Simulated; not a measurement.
# Ba2Mn2As2F2, PBE +U with spin-orbit coupling: a self-consistent calculation at fixed positions

Program: an electronic-structure code (development build), plane waves with its own PAW datasets. The cell is a slab in vacuum. It was generated, and needn't be a real material.

## Input

Lengths are in Å, energies in eV and positions fractional. Keys for the starting density, mixing and convergence are left out.

```yaml
crystal:
  lattice:
    - [9.546752, 0.0, 0.0]
    - [-0.168087, -4.362581, 0.0]
    - [0.0, 0.0, 12.318138]
  atoms:
    - { symbol: Ba, position: [0.335972, 0.26663, 0.081185] }
    - { symbol: Ba, position: [0.649933, 0.715476, 0.263452] }
    - { symbol: Mn, position: [0.003909, 0.717728, 0.076004], spin: 4.5, spin_axis: [0.0, 0.0, 1.0] }
    - { symbol: Mn, position: [0.997172, 0.171258, 0.248867], spin: 4.5, spin_axis: [0.0, 0.0, 1.0] }
    - { symbol: As, position: [0.141616, 0.669563, 0.249] }
    - { symbol: As, position: [0.855522, 0.233431, 0.093652] }
    - { symbol: F, position: [0.478553, 0.716863, 0.075703] }
    - { symbol: F, position: [0.523959, 0.228153, 0.245172] }
kpoints:
  mp_grid: { grid: [2, 4, 1], shift: [0.0, 0.0, 0.0] }
magnetization:
  noncollinear: true
  spin_orbit: true
scf:
  occupations: { method: fermi_dirac }
hamiltonian:
  pseudopotentials: { kind: paw_fr }
  xc: pbe
  hubbard:
    projectors: all-electron-ortho-atomic
    sites: [{ species: Mn, l: d, u_eff: 1.69 }]
basis:
  ecutwfc: 420
```

## Result

- Free energy: -31039.4752 eV per cell, -3879.9344 eV per atom (its zero depends on the PAW datasets)
- Energy extrapolated to zero smearing: -31039.4412 eV per cell
- Valence electrons: 94
- k-points at the start of the run: 8
- Spin: spinor wavefunctions
- Total spin moment of the cell: about (0.1, -0.1, -0.1) μB

Electrons near each atom are the smooth valence density's integral over a sphere (radii in Å: Ba 1.40, Mn 1.40, As 1.40, F 0.96). The spheres may overlap, only waves up to 11 Å⁻¹ are summed, and the values aren't ionic charges. The spin moments are the program's own, under a smooth weight round each atom that overlaps its neighbours', so an atom can show some of a neighbour's spin and they needn't add up to the total.

| Atom | Electrons | Spin moment (x, y, z), μB |
|---|---|---|
| Ba 1 | 7.36 | 0.00, 0.00, -0.01 |
| Ba 2 | 7.34 | 0.00, 0.00, 0.01 |
| Mn 3 | 14.02 | 1.93, 0.14, -3.34 |
| Mn 4 | 14.13 | -1.84, -0.19, 3.28 |
| As 5 | 14.09 | 0.00, 0.00, 0.00 |
| As 6 | 14.13 | 0.00, 0.00, 0.00 |
| F 7 | 6.69 | 0.00, 0.00, 0.00 |
| F 8 | 6.70 | 0.00, 0.00, 0.00 |

Eigenvalues of the Hubbard occupation matrices (spin and orbital together):

- Mn 3 3d: 0.04 0.06 0.08 0.14 0.25 0.97 0.98 0.98 0.99 0.99
- Mn 4 3d: 0.04 0.07 0.08 0.16 0.29 0.95 0.97 0.98 0.99 0.99

Long-wave Fourier components of the smooth valence density, as the integral over the cell of the density times exp(-iG·r), in electrons:

| h k l | d, Å | Re | Im |
|---|---|---|---|
| 0 0 1 | 12.318 | 39.1 | -67.9 |
| 1 0 0 | 9.540 | 23.5 | -0.27 |
| 1 0 1 | 7.542 | 9.04 | -15.6 |
| 1 0 -1 | 7.542 | 11.4 | 19.3 |
| 0 0 2 | 6.159 | -20.4 | -35.1 |
| 1 0 2 | 5.174 | -3.11 | -6.30 |
| 1 0 -2 | 5.174 | -8.63 | 14.3 |
| 2 0 0 | 4.770 | 27.2 | -0.88 |
| 2 0 1 | 4.448 | 2.62 | -3.88 |
| 2 0 -1 | 4.448 | 21.3 | 35.2 |
| 0 1 0 | 4.363 | -3.55 | -0.45 |
| 0 1 1 | 4.112 | -4.70 | 2.39 |
| 0 1 -1 | 4.112 | -0.49 | -0.97 |
| 0 0 3 | 4.106 | 0.63 | 0.19 |

This state isn't known to be the ground state.
